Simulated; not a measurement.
# Pb2Ga4O8, r2SCAN: a self-consistent calculation at fixed positions

Program: an electronic-structure code (development build), plane waves with its own PAW datasets. The cell is a slab in vacuum. It was generated, and needn't be a real material.

## Input

Lengths are in Å, energies in eV and positions fractional. Keys for the starting density, mixing and convergence are left out.

```yaml
crystal:
  lattice:
    - [5.239156, 0.0, 0.0]
    - [2.449561, -4.428838, 0.0]
    - [0.0, 0.0, 19.145925]
  atoms:
    - { symbol: Pb, position: [0.060702, 0.945564, 0.261987] }
    - { symbol: Pb, position: [0.957938, 0.008573, 0.040152] }
    - { symbol: Ga, position: [0.306561, 0.294216, 0.345662] }
    - { symbol: Ga, position: [0.653857, 0.633925, 0.386628] }
    - { symbol: Ga, position: [0.356926, 0.272487, 0.169608] }
    - { symbol: Ga, position: [0.655024, 0.63849, 0.132097] }
    - { symbol: O, position: [0.341304, 0.637313, 0.343379] }
    - { symbol: O, position: [0.618783, 0.026607, 0.393798] }
    - { symbol: O, position: [0.381438, 0.625726, 0.176031] }
    - { symbol: O, position: [0.626719, 0.987239, 0.126105] }
    - { symbol: O, position: [0.001422, 0.341022, 0.367801] }
    - { symbol: O, position: [0.024361, 0.316801, 0.153296] }
    - { symbol: O, position: [0.379294, 0.123377, 0.260534] }
    - { symbol: O, position: [0.637247, 0.504483, 0.043788] }
kpoints:
  mp_grid: { grid: [4, 4, 1], shift: [0.0, 0.0, 0.0] }
magnetization:
  spin_polarized: false
scf:
  occupations: { method: cold, width: 0.0117 }
  lower_state_search: "off"
hamiltonian:
  pseudopotentials: { kind: paw }
  xc: r2scan
basis:
  ecutwfc: 500
```

## Result

- Free energy: -43550.5368 eV per cell, -3110.7526 eV per atom (its zero depends on the PAW datasets)
- Energy extrapolated to zero smearing: -43550.5368 eV per cell
- Valence electrons: 128
- k-points at the start of the run: 10
- Spin: not polarised

Electrons near each atom are the smooth valence density's integral over a sphere (radii in Å: Pb 1.40, Ga 1.40, O 0.95). The spheres may overlap, only waves up to 11 Å⁻¹ are summed, and the values aren't ionic charges.

| Atom | Electrons |
|---|---|
| Pb 1 | 11.95 |
| Pb 2 | 11.78 |
| Ga 3 | 14.71 |
| Ga 4 | 12.95 |
| Ga 5 | 14.30 |
| Ga 6 | 14.19 |
| O 7 | 5.81 |
| O 8 | 5.70 |
| O 9 | 5.88 |
| O 10 | 5.96 |
| O 11 | 6.01 |
| O 12 | 5.86 |
| O 13 | 5.83 |
| O 14 | 5.65 |

Long-wave Fourier components of the smooth valence density, as the integral over the cell of the density times exp(-iG·r), in electrons:

| h k l | d, Å | Re | Im |
|---|---|---|---|
| 0 0 1 | 19.146 | 13.7 | -92.0 |
| 0 0 2 | 9.573 | -19.7 | -4.77 |
| 0 0 3 | 6.382 | 10.2 | -28.3 |
| 0 0 4 | 4.787 | -35.6 | -4.21 |
| 1 0 0 | 4.585 | -14.5 | -2.95 |
| 1 0 1 | 4.459 | -7.08 | 21.1 |
| 1 0 -1 | 4.459 | 16.1 | -4.66 |
| 1 1 0 | 4.433 | -5.73 | -9.53 |
| 0 1 0 | 4.429 | -1.93 | -7.50 |
| 1 1 1 | 4.319 | 8.46 | 7.24 |
| 1 1 -1 | 4.319 | 17.7 | -11.4 |
| 0 1 1 | 4.315 | -2.66 | 2.74 |
| 0 1 -1 | 4.315 | 12.9 | -1.34 |
| 1 0 2 | 4.135 | 12.1 | 26.9 |

This state isn't known to be the ground state.
